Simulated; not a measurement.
# O4Ba2Zr, a composed functional: a self-consistent calculation at fixed positions

Program: an electronic-structure code (development build), plane waves with its own PAW datasets. The cell is strained, with displaced atoms. It was generated, and needn't be a real material.

## Input

Lengths are in Å, energies in eV and positions fractional. Keys for the starting density, mixing and convergence are left out.

```yaml
crystal:
  lattice:
    - [0.010997, 4.221141, -0.042994]
    - [4.117884, 0.010997, 0.011002]
    - [2.046663, 2.185538, -6.842342]
  atoms:
    - { symbol: O, position: [0.197739, 0.180651, 0.655551] }
    - { symbol: O, position: [0.805535, 0.813899, 0.34764] }
    - { symbol: Ba, position: [0.382885, 0.336132, 0.301958] }
    - { symbol: Ba, position: [0.638344, 0.657379, 0.692286] }
    - { symbol: Zr, position: [0.003704, 0.990828, 0.996389] }
    - { symbol: O, position: [0.503248, 0.996033, 0.003968] }
    - { symbol: O, position: [0.000494, 0.508304, 0.995218] }
kpoints:
  mp_grid: { grid: [3, 3, 2], shift: [0, 0, 0] }
magnetization:
  spin_polarized: false
scf:
  occupations: { method: fermi_dirac }
hamiltonian:
  pseudopotentials: { kind: paw }
  xc: { preset: r2scan0, exx: 0.307 }
basis:
  ecutwfc: 500
```

## Result

The hybrid ran on the mesh above. Its free energy and density were then corrected to a 5×5×3 mesh, by adding the change that an r2SCAN run showed between the two meshes.

- Free energy: -18408.4062 eV per cell, -2629.7723 eV per atom (its zero depends on the PAW datasets)
- Valence electrons: 56
- k-points at the start of the run: 10
- Spin: not polarised

Electrons near each atom are the smooth valence density's integral over a sphere (radii in Å: O 0.95, Ba 1.40, Zr 1.40). The spheres may overlap, only waves up to 11 Å⁻¹ are summed, and the values aren't ionic charges.

| Atom | Electrons |
|---|---|
| O 1 | 5.67 |
| O 2 | 5.68 |
| Ba 3 | 7.40 |
| Ba 4 | 7.42 |
| Zr 5 | 10.13 |
| O 6 | 5.78 |
| O 7 | 5.82 |

Long-wave Fourier components of the smooth valence density, as its integral over the cell times exp(-iG·r), in electrons:

| h k l | d, Å | Re | Im |
|---|---|---|---|
| 0 0 1 | 6.825 | 9.69 | 0.23 |
| 1 0 1 | 4.056 | 9.18 | 0.48 |
| 1 0 0 | 4.009 | 3.75 | 0.37 |
| 0 1 0 | 3.948 | 6.22 | 0.82 |
| 0 1 1 | 3.937 | 6.59 | 0.51 |
| 0 0 2 | 3.413 | 6.27 | 0.19 |
| 1 0 2 | 3.126 | 3.86 | 0.81 |
| 1 0 -1 | 3.063 | 3.30 | -0.99 |
| 0 1 -1 | 3.061 | 3.64 | 0.60 |
| 0 1 2 | 3.045 | 3.17 | 0.86 |
| 1 1 1 | 2.955 | 12.2 | 0.33 |
| 1 -1 0 | 2.939 | 12.2 | -1.30 |
| 1 1 2 | 2.722 | -9.20 | 0.67 |
| 1 -1 1 | 2.718 | -10.7 | 0.02 |

This state isn't known to be the ground state.
